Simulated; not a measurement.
# BiSb, r2SCAN: a self-consistent calculation at fixed positions

Program: an electronic-structure code (development build), plane waves with its own PAW datasets. The cell is a known structure type with other elements put in, at an estimated volume. It was generated, and needn't be a real material.

## Input

Lengths are in Å, energies in eV and positions fractional. Keys for the starting density, mixing and convergence are left out.

```yaml
crystal:
  lattice:
    - [3.95012, 0.0, 0.0]
    - [0.0, 3.95012, 0.0]
    - [0.0, 0.0, 3.95012]
  atoms:
    - { symbol: Bi, position: [0.0, 0.0, 0.0] }
    - { symbol: Sb, position: [0.5, 0.5, 0.5] }
kpoints:
  mp_grid: { grid: [5, 5, 5], shift: [0.5, 0.5, 0.5] }
magnetization:
  spin_polarized: false
scf:
  occupations: { method: fermi_dirac }
  lower_state_search: "off"
hamiltonian:
  pseudopotentials: { kind: paw }
  xc: r2scan
basis:
  ecutwfc: 500
```

## Result

- Free energy: -18909.4981 eV per cell, -9454.7490 eV per atom (its zero depends on the PAW datasets)
- Energy extrapolated to zero smearing: -18909.4476 eV per cell
- Valence electrons: 30
- k-points at the start of the run: 10
- Spin: not polarised

Electrons near each atom are the smooth valence density's integral over a sphere (radii in Å: Bi 1.40, Sb 1.40). The spheres may overlap, only waves up to 11 Å⁻¹ are summed, and the values aren't ionic charges.

| Atom | Electrons |
|---|---|
| Bi 1 | 12.67 |
| Sb 2 | 12.93 |

Long-wave Fourier components of the smooth valence density, as its integral over the cell times exp(-iG·r), in electrons:

| h k l | d, Å | Re | Im |
|---|---|---|---|
| 0 0 1 | 3.950 | -0.73 | 0.00 |
| 0 1 0 | 3.950 | -0.73 | 0.00 |
| 1 0 0 | 3.950 | -0.73 | 0.00 |
| 0 1 1 | 2.793 | 15.5 | 0.00 |
| 0 1 -1 | 2.793 | 15.5 | 0.00 |
| 1 0 1 | 2.793 | 15.5 | 0.00 |
| 1 0 -1 | 2.793 | 15.5 | 0.00 |
| 1 1 0 | 2.793 | 15.5 | 0.00 |
| 1 -1 0 | 2.793 | 15.5 | 0.00 |
| 1 1 1 | 2.281 | -1.27 | 0.00 |
| 1 1 -1 | 2.281 | -1.27 | 0.00 |
| 1 -1 1 | 2.281 | -1.27 | 0.00 |
| 1 -1 -1 | 2.281 | -1.27 | 0.00 |
| 0 0 2 | 1.975 | 9.99 | 0.00 |

This state isn't known to be the ground state.
